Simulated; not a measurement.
# Se8Er4Cd2, a composed functional: a self-consistent calculation at fixed positions

Program: an electronic-structure code (development build), plane waves with its own PAW datasets. The cell is a known structure type with other elements put in, at an estimated volume. It was generated, and needn't be a real material.

## Input

Lengths are in Å, energies in eV and positions fractional. Keys for the starting density, mixing and convergence are left out.

```yaml
crystal:
  lattice:
    - [0.0, 5.779934, 5.779934]
    - [5.779934, 0.0, 5.779934]
    - [5.779934, 5.779934, 0.0]
  atoms:
    - { symbol: Se, position: [0.378, 0.378, 0.378] }
    - { symbol: Se, position: [0.384, 0.872, 0.872] }
    - { symbol: Se, position: [0.378, 0.378, 0.866] }
    - { symbol: Se, position: [0.872, 0.384, 0.872] }
    - { symbol: Se, position: [0.866, 0.378, 0.378] }
    - { symbol: Se, position: [0.872, 0.872, 0.872] }
    - { symbol: Se, position: [0.378, 0.866, 0.378] }
    - { symbol: Se, position: [0.872, 0.872, 0.384] }
    - { symbol: Er, position: [0.625, 0.625, 0.625] }
    - { symbol: Er, position: [0.125, 0.625, 0.625] }
    - { symbol: Er, position: [0.625, 0.625, 0.125] }
    - { symbol: Er, position: [0.625, 0.125, 0.625] }
    - { symbol: Cd, position: [0.0, 0.0, 0.0] }
    - { symbol: Cd, position: [0.25, 0.25, 0.25] }
kpoints:
  mp_grid: { grid: [3, 3, 3], shift: [0.0, 0.0, 0.0] }
magnetization:
  spin_polarized: false
scf:
  occupations: { method: methfessel_paxton, width: 0.0541 }
  lower_state_search: "off"
hamiltonian:
  pseudopotentials: { kind: paw }
  xc:
    exchange: { pbe: { weight: 1.0, kappa: 0.544, mu: 0.2127 } }
    correlation: { pbe: { weight: 1.0, beta: 0.0496 } }
basis:
  ecutwfc: 420
```

## Result

- Free energy: -108554.9116 eV per cell, -7753.9223 eV per atom (its zero depends on the PAW datasets)
- Energy extrapolated to zero smearing: -108554.9121 eV per cell
- Valence electrons: 256
- k-points at the start of the run: 4
- Spin: not polarised

Electrons near each atom are the smooth valence density's integral over a sphere (radii in Å: Se 1.40, Er 1.40, Cd 1.40). The spheres may overlap, only waves up to 11 Å⁻¹ are summed, and the values aren't ionic charges.

| Atom | Electrons |
|---|---|
| Se 1 | 15.08 |
| Se 2 | 15.08 |
| Se 3 | 15.08 |
| Se 4 | 15.08 |
| Se 5 | 15.08 |
| Se 6 | 15.08 |
| Se 7 | 15.08 |
| Se 8 | 15.08 |
| Er 9 | 19.94 |
| Er 10 | 19.94 |
| Er 11 | 19.94 |
| Er 12 | 19.94 |
| Cd 13 | 18.81 |
| Cd 14 | 18.81 |

Long-wave Fourier components of the smooth valence density, as its integral over the cell times exp(-iG·r), in electrons:

| h k l | d, Å | Re | Im |
|---|---|---|---|
| 0 1 0 | 6.674 | -12.1 | 12.1 |
| 1 0 0 | 6.674 | -12.1 | 12.1 |
| 1 1 1 | 6.674 | -12.1 | -12.1 |
| 0 0 1 | 6.674 | -12.1 | 12.1 |
| 0 1 -1 | 4.087 | 31.6 | 0.00 |
| 1 0 -1 | 4.087 | 31.6 | 0.00 |
| 1 1 2 | 4.087 | 31.6 | 0.00 |
| 1 2 1 | 4.087 | 31.6 | 0.00 |
| 1 -1 0 | 4.087 | 31.6 | 0.00 |
| 2 1 1 | 4.087 | 31.6 | 0.00 |
| 2 2 1 | 3.485 | 36.4 | -36.4 |
| 0 1 2 | 3.485 | 36.4 | 36.4 |
| 0 2 1 | 3.485 | 36.4 | 36.4 |
| 1 0 2 | 3.485 | 36.4 | 36.4 |

This state isn't known to be the ground state.
